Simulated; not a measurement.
# LaNiSn6Li, r2SCAN: a self-consistent calculation at fixed positions

Program: an electronic-structure code (development build), plane waves with its own PAW datasets. The cell is a crystal's, with a point defect. It was generated, and needn't be a real material.

## Input

Lengths are in Å, energies in eV and positions fractional. Keys for the starting density, mixing and convergence are left out.

```yaml
crystal:
  lattice:
    - [4.352104, 2.529379, 2.918997]
    - [-4.372007, 2.721052, 2.77431]
    - [0.156042, -5.05891, 2.670375]
  atoms:
    - { symbol: La, position: [0.484903, 0.485989, 0.484908] }
    - { symbol: Ni, position: [0.993666, 0.00716, 0.99444] }
    - { symbol: Sn, position: [0.276591, 0.931248, 0.280013] }
    - { symbol: Sn, position: [0.28937, 0.286258, 0.914317] }
    - { symbol: Sn, position: [0.921144, 0.276, 0.268065] }
    - { symbol: Sn, position: [0.731184, 0.086173, 0.726747] }
    - { symbol: Sn, position: [0.063243, 0.712341, 0.713067] }
    - { symbol: Sn, position: [0.721595, 0.722627, 0.086703] }
    - { symbol: Li, position: [0.011498, 0.51414, 0.031861] }
kpoints:
  mp_grid: { grid: [3, 3, 3], shift: [0.0, 0.0, 0.0] }
magnetization:
  spin_polarized: false
scf:
  occupations: { method: tetrahedron }
  lower_state_search: "off"
hamiltonian:
  pseudopotentials: { kind: paw }
  xc: r2scan
basis:
  ecutwfc: 500
```

## Result

- Free energy: -48543.0221 eV per cell, -5393.6691 eV per atom (its zero depends on the PAW datasets)
- Valence electrons: 116
- k-points at the start of the run: 14
- Spin: not polarised

Electrons near each atom are the smooth valence density's integral over a sphere (radii in Å: La 1.40, Ni 1.38, Sn 1.40, Li 1.40). The spheres may overlap, only waves up to 11 Å⁻¹ are summed, and the values aren't ionic charges.

| Atom | Electrons |
|---|---|
| La 1 | 8.32 |
| Ni 2 | 19.26 |
| Sn 3 | 12.39 |
| Sn 4 | 12.44 |
| Sn 5 | 12.71 |
| Sn 6 | 12.46 |
| Sn 7 | 12.51 |
| Sn 8 | 12.44 |
| Li 9 | 3.97 |

Long-wave Fourier components of the smooth valence density, as its integral over the cell times exp(-iG·r), in electrons:

| h k l | d, Å | Re | Im |
|---|---|---|---|
| 1 0 0 | 5.704 | 24.0 | 0.98 |
| 0 1 0 | 5.653 | 17.4 | -2.42 |
| 0 0 1 | 5.523 | 23.2 | -0.92 |
| 0 1 -1 | 4.500 | 14.0 | -1.26 |
| 1 -1 0 | 4.357 | 15.8 | 0.65 |
| 1 0 -1 | 4.327 | 18.8 | 0.87 |
| 1 1 0 | 3.743 | 11.8 | 2.28 |
| 1 0 1 | 3.685 | 15.4 | 2.75 |
| 0 1 1 | 3.563 | 12.6 | -0.88 |
| 1 1 -1 | 3.550 | 30.0 | -1.00 |
| 1 -1 1 | 3.516 | 27.0 | 2.55 |
| 1 -1 -1 | 3.333 | 26.7 | 2.06 |
| 2 0 0 | 2.852 | -0.71 | 4.20 |
| 0 2 0 | 2.827 | -1.22 | -2.11 |

This state isn't known to be the ground state.
